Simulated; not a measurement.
# Ni2Ru3, a composed functional: a self-consistent calculation at fixed positions

Program: an electronic-structure code (development build), plane waves with its own PAW datasets. The cell is a crystal's, with a point defect. It was generated, and needn't be a real material.

## Input

Lengths are in Å, energies in eV and positions fractional. Keys for the starting density, mixing and convergence are left out.

```yaml
crystal:
  lattice:
    - [2.88245, 5.061025, -0.03202]
    - [-2.841062, 5.03713, -0.039214]
    - [0.003962, -0.022645, 3.25608]
  atoms:
    - { symbol: Ni, position: [0.342832, 0.346275, 0.00764] }
    - { symbol: Ni, position: [0.678558, 0.652079, 0.991051] }
    - { symbol: Ru, position: [0.492313, 0.497135, 0.46954] }
    - { symbol: Ru, position: [0.504899, 0.007372, 0.479628] }
    - { symbol: Ru, position: [0.987504, 0.511277, 0.493983] }
kpoints:
  mp_grid: { grid: [2, 2, 4], shift: [0, 0, 0] }
magnetization:
  spin_polarized: false
scf:
  occupations: { method: fermi_dirac }
hamiltonian:
  pseudopotentials: { kind: paw }
  xc:
    exchange: hjs_pbesol
    correlation: pbesol
    exx: { coeff: 0.25, omega: 0.155 }
basis:
  ecutwfc: 420
```

## Result

The hybrid ran on the mesh above. Its free energy and density were then corrected to a 4×4×6 mesh, by adding the change that a PBEsol run showed between the two meshes.

- Free energy: -29121.6249 eV per cell, -5824.3250 eV per atom (its zero depends on the PAW datasets)
- Valence electrons: 84
- k-points at the start of the run: 12
- Spin: not polarised

Electrons near each atom are the smooth valence density's integral over a sphere (radii in Å: Ni 1.38, Ru 1.40). The spheres may overlap, only waves up to 11 Å⁻¹ are summed, and the values aren't ionic charges.

| Atom | Electrons |
|---|---|
| Ni 1 | 18.61 |
| Ni 2 | 18.47 |
| Ru 3 | 15.27 |
| Ru 4 | 15.07 |
| Ru 5 | 15.17 |

Long-wave Fourier components of the smooth valence density, as its integral over the cell times exp(-iG·r), in electrons:

| h k l | d, Å | Re | Im |
|---|---|---|---|
| 1 1 0 | 5.049 | -26.9 | 2.65 |
| 1 0 0 | 4.997 | -28.9 | 1.88 |
| 0 1 0 | 4.962 | -31.3 | -0.02 |
| 0 0 1 | 3.256 | -2.21 | -3.55 |
| 2 1 0 | 2.912 | 17.3 | -6.37 |
| 1 2 0 | 2.891 | 17.2 | -1.75 |
| 1 -1 0 | 2.862 | 17.4 | -3.18 |
| 1 1 -1 | 2.754 | -3.64 | -0.20 |
| 1 0 -1 | 2.734 | -3.00 | -2.20 |
| 0 1 -1 | 2.733 | -4.93 | -0.98 |
| 1 0 1 | 2.722 | -5.37 | 2.78 |
| 1 1 1 | 2.719 | -0.91 | -0.82 |
| 0 1 1 | 2.711 | -7.37 | 0.69 |
| 2 2 0 | 2.524 | 8.42 | 1.94 |

This state isn't known to be the ground state.
